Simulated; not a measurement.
# Mg3S3O4Au2In2, a composed functional: a self-consistent calculation at fixed positions

Program: an electronic-structure code (development build), plane waves with its own PAW datasets. The cell is a stack of two films. It was generated, and needn't be a real material.

## Input

Lengths are in Å, energies in eV and positions fractional. Keys for the starting density, mixing and convergence are left out.

```yaml
crystal:
  lattice:
    - [3.495865, 0.026994, 0.0102]
    - [1.724554, -3.014946, -0.000417]
    - [0.062748, 0.039191, 21.72625]
  atoms:
    - { symbol: Mg, position: [0.950428, 0.299662, 0.113629] }
    - { symbol: Mg, position: [0.273458, 0.62898, 0.263462] }
    - { symbol: Mg, position: [0.595374, 0.948902, 0.421236] }
    - { symbol: S, position: [0.268318, 0.628601, 0.039478] }
    - { symbol: S, position: [0.61632, 0.974695, 0.191851] }
    - { symbol: S, position: [0.94355, 0.304777, 0.342153] }
    - { symbol: O, position: [0.973625, 0.539554, 0.869014] }
    - { symbol: O, position: [0.318057, 0.853654, 0.600197] }
    - { symbol: O, position: [0.98398, 0.520197, 0.511669] }
    - { symbol: O, position: [0.316398, 0.860273, 0.777587] }
    - { symbol: Au, position: [0.969803, 0.537676, 0.953889] }
    - { symbol: Au, position: [0.321761, 0.856925, 0.689971] }
    - { symbol: In, position: [0.64254, 0.202366, 0.82106] }
    - { symbol: In, position: [0.65362, 0.187733, 0.559241] }
kpoints:
  mp_grid: { grid: [6, 6, 1], shift: [0.5, 0.0, 0.0] }
magnetization:
  spin_polarized: false
scf:
  occupations: { method: fermi_dirac }
  lower_state_search: "off"
hamiltonian:
  pseudopotentials: { kind: paw }
  xc: { exchange: { rpbe: 0.76, slater: 0.24 }, correlation: lda }
basis:
  ecutwfc: 420
```

## Result

- Free energy: -48359.7319 eV per cell, -3454.2666 eV per atom (its zero depends on the PAW datasets)
- Energy extrapolated to zero smearing: -48359.6884 eV per cell
- Valence electrons: 136
- k-points at the start of the run: 18
- Spin: not polarised

Electrons near each atom are the smooth valence density's integral over a sphere (radii in Å: Mg 1.40, S 1.32, O 0.95, Au 1.40, In 1.40). The spheres may overlap, only waves up to 11 Å⁻¹ are summed, and the values aren't ionic charges.

| Atom | Electrons |
|---|---|
| Mg 1 | 8.97 |
| Mg 2 | 8.98 |
| Mg 3 | 8.75 |
| S 4 | 5.54 |
| S 5 | 5.55 |
| S 6 | 5.48 |
| O 7 | 5.79 |
| O 8 | 5.76 |
| O 9 | 5.61 |
| O 10 | 5.77 |
| Au 11 | 18.26 |
| Au 12 | 18.22 |
| In 13 | 11.43 |
| In 14 | 11.50 |

Long-wave Fourier components of the smooth valence density, as its integral over the cell times exp(-iG·r), in electrons:

| h k l | d, Å | Re | Im |
|---|---|---|---|
| 0 0 1 | 21.726 | 1.58 | 20.3 |
| 0 0 2 | 10.863 | 0.62 | -1.07 |
| 0 0 3 | 7.242 | 0.52 | 8.95 |
| 0 0 4 | 5.431 | 2.07 | 0.77 |
| 0 0 5 | 4.345 | -0.68 | 6.64 |
| 0 0 6 | 3.621 | -3.48 | 4.29 |
| 0 0 7 | 3.104 | 12.2 | 35.7 |
| 1 0 0 | 3.048 | 2.86 | -4.01 |
| 0 1 0 | 3.028 | -2.70 | 6.88 |
| 1 0 1 | 3.021 | 28.2 | -5.75 |
| 1 0 -1 | 3.015 | 16.8 | 8.98 |
| 1 1 0 | 3.007 | -4.42 | -5.57 |
| 0 1 -1 | 3.001 | -16.7 | -12.8 |
| 0 1 1 | 2.998 | -28.9 | 5.71 |

This state isn't known to be the ground state.
